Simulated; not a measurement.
# AgAs2, PBEsol: a self-consistent calculation at fixed positions

Program: an electronic-structure code (development build), plane waves with its own PAW datasets. The cell is a known structure type with other elements put in, then strained and with its atoms displaced. It was generated, and needn't be a real material.

## Input

Lengths are in Å, energies in eV and positions fractional. Keys for the starting density, mixing and convergence are left out.

```yaml
crystal:
  lattice:
    - [2.180808, 3.917377, 0.051672]
    - [-2.290702, 3.980824, 0.017438]
    - [0.028259, 0.032937, 3.69866]
  atoms:
    - { symbol: Ag, position: [0.037939, 0.931394, 0.922871] }
    - { symbol: As, position: [0.303481, 0.349954, 0.575712] }
    - { symbol: As, position: [0.580562, 0.708126, 0.511275] }
kpoints:
  mp_grid: { grid: [5, 5, 5], shift: [0.5, 0.5, 0.0] }
magnetization:
  spin_polarized: false
scf:
  occupations: { method: cold, width: 0.1979 }
  lower_state_search: "off"
hamiltonian:
  pseudopotentials: { kind: paw }
  xc: pbesol
basis:
  ecutwfc: 420
```

## Result

- Free energy: -17146.6284 eV per cell, -5715.5428 eV per atom (its zero depends on the PAW datasets)
- Energy extrapolated to zero smearing: -17146.6265 eV per cell
- Valence electrons: 49
- k-points at the start of the run: 63
- Spin: not polarised

Electrons near each atom are the smooth valence density's integral over a sphere (radii in Å: Ag 1.40, As 1.40). The spheres may overlap, only waves up to 11 Å⁻¹ are summed, and the values aren't ionic charges.

| Atom | Electrons |
|---|---|
| Ag 1 | 17.99 |
| As 2 | 13.93 |
| As 3 | 13.94 |

Long-wave Fourier components of the smooth valence density, as its integral over the cell times exp(-iG·r), in electrons:

| h k l | d, Å | Re | Im |
|---|---|---|---|
| 1 1 0 | 3.947 | 5.06 | 1.09 |
| 0 1 0 | 3.938 | 3.54 | 8.00 |
| 1 0 0 | 3.843 | 0.33 | -8.76 |
| 0 0 1 | 3.698 | -8.52 | 12.6 |
| 1 1 1 | 2.723 | 13.2 | 6.98 |
| 0 1 -1 | 2.702 | 16.0 | -0.23 |
| 1 0 1 | 2.695 | 25.7 | 4.15 |
| 0 1 1 | 2.689 | 17.0 | 4.32 |
| 1 1 -1 | 2.675 | 20.7 | 1.39 |
| 1 0 -1 | 2.636 | 15.5 | -2.42 |
| 1 2 0 | 2.296 | 24.3 | 5.78 |
| 2 1 0 | 2.240 | 22.7 | 7.49 |
| 1 -1 0 | 2.235 | 20.6 | 1.99 |
| 2 2 0 | 1.974 | -0.98 | -0.19 |

This state isn't known to be the ground state.
